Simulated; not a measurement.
# CsPt4AsP2, a composed functional: a self-consistent calculation at fixed positions

Program: an electronic-structure code (development build), plane waves with its own PAW datasets. The cell is a crystal's, with a point defect. It was generated, and needn't be a real material.

## Input

Lengths are in Å, energies in eV and positions fractional. Keys for the starting density, mixing and convergence are left out.

```yaml
crystal:
  lattice:
    - [4.134002, 0.057239, 0.047027]
    - [0.057239, 4.085308, -0.012248]
    - [0.118961, -0.030982, 10.454886]
  atoms:
    - { symbol: Cs, position: [0.99086, 0.006774, 0.498101] }
    - { symbol: Pt, position: [0.998328, 0.496937, 0.155785] }
    - { symbol: Pt, position: [0.497461, 0.003748, 0.154485] }
    - { symbol: Pt, position: [0.008189, 0.496167, 0.845094] }
    - { symbol: Pt, position: [0.496899, 0.004447, 0.842235] }
    - { symbol: As, position: [0.496991, 0.506108, 0.281471] }
    - { symbol: P, position: [0.49115, 0.496864, 0.716551] }
    - { symbol: P, position: [0.999449, 0.004479, 0.001171] }
kpoints:
  mp_grid: { grid: [4, 5, 2], shift: [0.5, 0.0, 0.5] }
magnetization:
  spin_polarized: false
scf:
  occupations: { method: fermi_dirac }
  lower_state_search: "off"
hamiltonian:
  pseudopotentials: { kind: paw }
  xc: { exchange: { b88: 0.34, pbe: 0.66 }, correlation: vwn5 }
basis:
  ecutwfc: 420
```

## Result

- Free energy: -62702.7488 eV per cell, -7837.8436 eV per atom (its zero depends on the PAW datasets)
- Energy extrapolated to zero smearing: -62702.6681 eV per cell
- Valence electrons: 106
- k-points at the start of the run: 20
- Spin: not polarised

Electrons near each atom are the smooth valence density's integral over a sphere (radii in Å: Cs 1.40, Pt 1.40, As 1.40, P 1.39). The spheres may overlap, only waves up to 11 Å⁻¹ are summed, and the values aren't ionic charges.

| Atom | Electrons |
|---|---|
| Cs 1 | 6.73 |
| Pt 2 | 17.10 |
| Pt 3 | 17.10 |
| Pt 4 | 17.03 |
| Pt 5 | 17.04 |
| As 6 | 14.45 |
| P 7 | 4.74 |
| P 8 | 4.61 |

Long-wave Fourier components of the smooth valence density, as its integral over the cell times exp(-iG·r), in electrons:

| h k l | d, Å | Re | Im |
|---|---|---|---|
| 0 0 1 | 10.453 | 31.1 | -9.61 |
| 0 0 2 | 5.226 | -28.5 | 3.40 |
| 1 0 0 | 4.132 | -7.14 | -1.15 |
| 0 1 0 | 4.084 | -7.12 | -1.18 |
| 1 0 1 | 3.873 | 1.84 | 7.68 |
| 1 0 -1 | 3.813 | 0.55 | -9.13 |
| 0 1 -1 | 3.812 | 0.39 | -9.43 |
| 0 1 1 | 3.796 | 1.56 | 8.13 |
| 0 0 3 | 3.484 | -41.9 | 6.51 |
| 1 0 2 | 3.278 | 18.2 | -2.12 |
| 0 1 -2 | 3.228 | 16.7 | 3.28 |
| 0 1 2 | 3.208 | 16.5 | -3.50 |
| 1 0 -2 | 3.206 | 16.2 | 3.75 |
| 1 1 0 | 2.946 | -26.5 | 0.09 |

This state isn't known to be the ground state.
